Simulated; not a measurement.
# NaEu3Be2F8, PBE: a self-consistent calculation at fixed positions

Program: an electronic-structure code (development build), plane waves with its own PAW datasets. The cell is disordered. It was generated, and needn't be a real material.

## Input

Lengths are in Å, energies in eV and positions fractional. Keys for the starting density, mixing and convergence are left out.

```yaml
crystal:
  lattice:
    - [4.755204, 0.079495, -0.539778]
    - [-0.463573, 6.53236, 0.277025]
    - [0.090061, 0.898369, 6.285406]
  atoms:
    - { symbol: Na, position: [0.617984, 0.442695, 0.788781] }
    - { symbol: Eu, position: [0.048336, 0.391105, 0.442303] }
    - { symbol: Eu, position: [0.394668, 0.967238, 0.720172] }
    - { symbol: Eu, position: [0.946426, 0.059176, 0.080036] }
    - { symbol: Be, position: [0.280329, 0.642056, 0.079332] }
    - { symbol: Be, position: [0.297753, 0.787407, 0.354989] }
    - { symbol: F, position: [0.811588, 0.962272, 0.463718] }
    - { symbol: F, position: [0.537311, 0.275307, 0.36829] }
    - { symbol: F, position: [0.642414, 0.737132, 0.52151] }
    - { symbol: F, position: [0.159665, 0.505254, 0.847569] }
    - { symbol: F, position: [0.016206, 0.689246, 0.666397] }
    - { symbol: F, position: [0.773971, 0.67449, 0.095175] }
    - { symbol: F, position: [0.635745, 0.438533, 0.157936] }
    - { symbol: F, position: [0.832292, 0.761754, 0.843376] }
kpoints:
  mp_grid: { grid: [4, 3, 3], shift: [0.5, 0.0, 0.0] }
magnetization:
  spin_polarized: false
scf:
  occupations: { method: fermi_dirac }
  lower_state_search: "off"
hamiltonian:
  pseudopotentials: { kind: paw }
  xc: pbe
basis:
  ecutwfc: 420
```

## Result

- Free energy: -34404.4518 eV per cell, -2457.4608 eV per atom (its zero depends on the PAW datasets)
- Energy extrapolated to zero smearing: -34403.1946 eV per cell
- Valence electrons: 120
- k-points at the start of the run: 18
- Spin: not polarised

Electrons near each atom are the smooth valence density's integral over a sphere (radii in Å: Na 1.40, Eu 1.40, Be 1.31, F 0.96). The spheres may overlap, only waves up to 11 Å⁻¹ are summed, and the values aren't ionic charges.

| Atom | Electrons |
|---|---|
| Na 1 | 8.44 |
| Eu 2 | 14.74 |
| Eu 3 | 14.77 |
| Eu 4 | 14.75 |
| Be 5 | 1.68 |
| Be 6 | 1.78 |
| F 7 | 6.71 |
| F 8 | 6.70 |
| F 9 | 6.75 |
| F 10 | 6.74 |
| F 11 | 6.80 |
| F 12 | 6.75 |
| F 13 | 6.77 |
| F 14 | 6.77 |

Long-wave Fourier components of the smooth valence density, as its integral over the cell times exp(-iG·r), in electrons:

| h k l | d, Å | Re | Im |
|---|---|---|---|
| 0 1 0 | 6.440 | -4.54 | 6.32 |
| 0 0 1 | 6.221 | -5.54 | 9.94 |
| 0 1 1 | 4.933 | -15.7 | 5.52 |
| 1 0 0 | 4.761 | 10.0 | 18.2 |
| 0 1 -1 | 4.124 | 19.3 | 0.88 |
| 1 0 -1 | 3.948 | -6.62 | 12.5 |
| 1 -1 0 | 3.907 | 7.85 | -3.55 |
| 1 1 0 | 3.753 | -9.38 | 0.98 |
| 1 0 1 | 3.632 | 14.5 | -1.10 |
| 1 -1 -1 | 3.612 | 4.89 | 3.96 |
| 1 1 1 | 3.265 | 17.4 | -15.7 |
| 0 2 0 | 3.220 | 14.3 | 10.7 |
| 1 1 -1 | 3.164 | 17.3 | 11.8 |
| 0 0 2 | 3.110 | 0.55 | -0.29 |

This state isn't known to be the ground state.
